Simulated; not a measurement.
# Co5Eu, r2SCAN +U: a self-consistent calculation at fixed positions

Program: an electronic-structure code (development build), plane waves with its own PAW datasets. The cell is a known structure type with other elements put in, at an estimated volume. It was generated, and needn't be a real material.

## Input

Lengths are in Å, energies in eV and positions fractional. Keys for the starting density, mixing and convergence are left out.

```yaml
crystal:
  lattice:
    - [5.06822931, 0.0, 0.0]
    - [-2.53411466, 4.38921967, 0.0]
    - [0.0, 0.0, 4.1471093]
  atoms:
    - { symbol: Co, position: [0.5, 0.0, 0.5] }
    - { symbol: Co, position: [0.5, 0.5, 0.5] }
    - { symbol: Co, position: [0.0, 0.5, 0.5] }
    - { symbol: Co, position: [0.3333, 0.6667, 0.0] }
    - { symbol: Co, position: [0.6666, 0.3333, 0.0] }
    - { symbol: Eu, position: [0.0, 0.0, 0.0] }
kpoints:
  mp_grid: { grid: [4, 4, 4], shift: [0.0, 0.0, 0.0] }
magnetization:
  spin_polarized: true
scf:
  occupations: { method: fermi_dirac, width: 0.0511 }
hamiltonian:
  pseudopotentials: { kind: paw }
  xc: r2scan
  hubbard:
    projectors: atomic
    sites:
      - { species: Co, l: d, u_eff: 1.53 }
      - { species: Eu, l: f, u_eff: 3.72 }
basis:
  ecutwfc: 500
```

## Result

- Free energy: -34433.1132 eV per cell, -5738.8522 eV per atom (its zero depends on the PAW datasets)
- Energy extrapolated to zero smearing: -34433.1056 eV per cell
- Valence electrons: 102
- k-points at the start of the run: 36 (the crystal's symmetry wasn't imposed)
- Spin: collinear
- Total spin moment of the cell: about 1.7 μB

Electrons near each atom are the smooth valence density's integral over a sphere (radii in Å: Co 1.39, Eu 1.40). The spheres may overlap, only waves up to 11 Å⁻¹ are summed, and the values aren't ionic charges. The spin moments are the program's own, from other spheres that don't overlap.

| Atom | Electrons | Spin moment, μB |
|---|---|---|
| Co 1 | 16.72 | 1.92 |
| Co 2 | 16.72 | 1.92 |
| Co 3 | 16.70 | 1.93 |
| Co 4 | 16.64 | 1.94 |
| Co 5 | 16.64 | 1.94 |
| Eu 6 | 15.00 | -6.93 |

Long-wave Fourier components of the smooth valence density, as its integral over the cell times exp(-iG·r), in electrons:

| h k l | d, Å | Re | Im |
|---|---|---|---|
| 0 1 0 | 4.389 | -16.6 | 0.00 |
| 1 -1 0 | 4.389 | -16.6 | 0.00 |
| 1 0 0 | 4.389 | -16.6 | 0.00 |
| 0 0 1 | 4.147 | -2.04 | 0.00 |
| 0 1 1 | 3.014 | 9.88 | 0.00 |
| 0 1 -1 | 3.014 | 9.84 | 0.00 |
| 1 -1 1 | 3.014 | 9.84 | 0.00 |
| 1 -1 -1 | 3.014 | 9.88 | 0.00 |
| 1 0 1 | 3.014 | 9.89 | 0.00 |
| 1 0 -1 | 3.014 | 9.89 | 0.00 |
| 1 -2 0 | 2.534 | 19.7 | 0.01 |
| 1 1 0 | 2.534 | 19.7 | 0.01 |
| 2 -1 0 | 2.534 | 19.7 | 0.01 |
| 0 2 0 | 2.195 | 27.5 | 0.00 |

A later search on this cell and these settings reached a state 3.3 meV per atom lower, so the state above isn't the ground state.
